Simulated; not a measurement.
# Ba2Fe4S6, PBE: a self-consistent calculation at fixed positions

Program: an electronic-structure code (development build), plane waves with its own PAW datasets. The cell is disordered. It was generated, and needn't be a real material.

## Input

Lengths are in Å, energies in eV and positions fractional. Keys for the starting density, mixing and convergence are left out.

```yaml
crystal:
  lattice:
    - [5.200504, 1.218334, 0.329662]
    - [0.325014, 7.431001, -1.598085]
    - [-0.595387, 0.372669, 6.98999]
  atoms:
    - { symbol: Ba, position: [0.761423, 0.291343, 0.446295] }
    - { symbol: Ba, position: [0.22404, 0.799005, 0.749144] }
    - { symbol: Fe, position: [0.381796, 0.161855, 0.077869] }
    - { symbol: Fe, position: [0.299539, 0.185857, 0.66482] }
    - { symbol: Fe, position: [0.882263, 0.400568, 0.893734] }
    - { symbol: Fe, position: [0.710649, 0.824744, 0.006628] }
    - { symbol: S, position: [0.231016, 0.521474, 0.405024] }
    - { symbol: S, position: [0.062601, 0.610201, 0.137259] }
    - { symbol: S, position: [0.052281, 0.984087, 0.152888] }
    - { symbol: S, position: [0.577812, 0.593185, 0.190501] }
    - { symbol: S, position: [0.398272, 0.436362, 0.916479] }
    - { symbol: S, position: [0.387246, 0.915226, 0.375463] }
kpoints:
  mp_grid: { grid: [4, 3, 3], shift: [0.0, 0.5, 0.5] }
magnetization:
  spin_polarized: false
scf:
  occupations: { method: fermi_dirac }
  lower_state_search: "off"
hamiltonian:
  pseudopotentials: { kind: paw }
  xc: pbe
basis:
  ecutwfc: 420
```

## Result

- Free energy: -35226.1962 eV per cell, -2935.5163 eV per atom (its zero depends on the PAW datasets)
- Energy extrapolated to zero smearing: -35225.7718 eV per cell
- Valence electrons: 120
- k-points at the start of the run: 19
- Spin: not polarised

Electrons near each atom are the smooth valence density's integral over a sphere (radii in Å: Ba 1.40, Fe 1.40, S 1.32). The spheres may overlap, only waves up to 11 Å⁻¹ are summed, and the values aren't ionic charges.

| Atom | Electrons |
|---|---|
| Ba 1 | 7.41 |
| Ba 2 | 7.43 |
| Fe 3 | 15.11 |
| Fe 4 | 15.22 |
| Fe 5 | 15.22 |
| Fe 6 | 15.30 |
| S 7 | 5.35 |
| S 8 | 5.36 |
| S 9 | 5.27 |
| S 10 | 5.25 |
| S 11 | 5.34 |
| S 12 | 5.19 |

Long-wave Fourier components of the smooth valence density, as its integral over the cell times exp(-iG·r), in electrons:

| h k l | d, Å | Re | Im |
|---|---|---|---|
| 0 1 0 | 7.265 | 0.18 | -14.0 |
| 0 0 1 | 6.930 | 29.3 | 2.93 |
| 0 1 -1 | 5.483 | -11.4 | 11.1 |
| 1 0 0 | 5.177 | -8.19 | -11.0 |
| 1 1 0 | 4.833 | -26.2 | -8.08 |
| 0 1 1 | 4.649 | 9.63 | 3.52 |
| 1 0 1 | 4.215 | 5.54 | 21.2 |
| 1 1 -1 | 4.119 | -27.8 | 5.44 |
| 1 0 -1 | 4.084 | -5.88 | 9.60 |
| 1 1 1 | 3.826 | -11.8 | -3.97 |
| 1 -1 0 | 3.788 | 2.23 | -15.6 |
| 0 2 0 | 3.632 | -12.9 | 5.46 |
| 1 -1 1 | 3.488 | 11.3 | -4.13 |
| 0 0 2 | 3.465 | 14.1 | -6.51 |

This state isn't known to be the ground state.
